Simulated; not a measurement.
# K4Pb2Cd2, PBE: a self-consistent calculation at fixed positions

Program: an electronic-structure code (development build), plane waves with its own PAW datasets. The cell is strained, with displaced atoms. It was generated, and needn't be a real material.

## Input

Lengths are in Å, energies in eV and positions fractional. Keys for the starting density, mixing and convergence are left out.

```yaml
crystal:
  lattice:
    - [-6.293118, -0.090346, 0.02219]
    - [-0.078991, -4.350836, 5.369143]
    - [0.041349, 4.401043, 5.408567]
  atoms:
    - { symbol: K, position: [0.709071, 0.303022, 0.021001] }
    - { symbol: K, position: [0.290435, 0.997952, 0.291975] }
    - { symbol: K, position: [0.752151, 0.904869, 0.692189] }
    - { symbol: K, position: [0.242278, 0.681211, 0.977249] }
    - { symbol: Pb, position: [0.771413, 0.768715, 0.231006] }
    - { symbol: Pb, position: [0.240457, 0.210189, 0.764301] }
    - { symbol: Cd, position: [0.011716, 0.49555, 0.488521] }
    - { symbol: Cd, position: [0.487309, 0.490691, 0.489708] }
kpoints:
  mp_grid: { grid: [3, 3, 3], shift: [0.5, 0.0, 0.5] }
magnetization:
  spin_polarized: false
scf:
  occupations: { method: fermi_dirac }
  lower_state_search: "off"
hamiltonian:
  pseudopotentials: { kind: paw }
  xc: pbe
basis:
  ecutwfc: 420
```

## Result

- Free energy: -46473.9182 eV per cell, -5809.2398 eV per atom (its zero depends on the PAW datasets)
- Energy extrapolated to zero smearing: -46473.9036 eV per cell
- Valence electrons: 104
- k-points at the start of the run: 14
- Spin: not polarised

Electrons near each atom are the smooth valence density's integral over a sphere (radii in Å: K 1.40, Pb 1.40, Cd 1.40). The spheres may overlap, only waves up to 11 Å⁻¹ are summed, and the values aren't ionic charges.

| Atom | Electrons |
|---|---|
| K 1 | 7.83 |
| K 2 | 7.85 |
| K 3 | 7.84 |
| K 4 | 7.84 |
| Pb 5 | 12.14 |
| Pb 6 | 12.10 |
| Cd 7 | 18.77 |
| Cd 8 | 18.70 |

Long-wave Fourier components of the smooth valence density, as its integral over the cell times exp(-iG·r), in electrons:

| h k l | d, Å | Re | Im |
|---|---|---|---|
| 0 0 1 | 6.824 | -23.5 | -2.63 |
| 0 1 0 | 6.762 | -23.7 | 2.86 |
| 1 0 0 | 6.291 | -1.00 | -2.82 |
| 0 1 1 | 5.389 | 42.5 | 2.50 |
| 1 1 0 | 4.668 | -13.3 | 4.15 |
| 1 0 -1 | 4.666 | -10.9 | 0.91 |
| 1 0 1 | 4.586 | 9.33 | 3.03 |
| 1 -1 0 | 4.547 | 11.3 | -2.28 |
| 0 1 -1 | 4.375 | 9.37 | -2.06 |
| 1 1 1 | 4.107 | 5.78 | -2.31 |
| 1 -1 -1 | 4.078 | -0.24 | -8.28 |
| 1 1 -1 | 3.640 | 16.1 | 0.69 |
| 1 -1 1 | 3.545 | -17.9 | 1.11 |
| 0 0 2 | 3.412 | 14.1 | 2.71 |

This state isn't known to be the ground state.
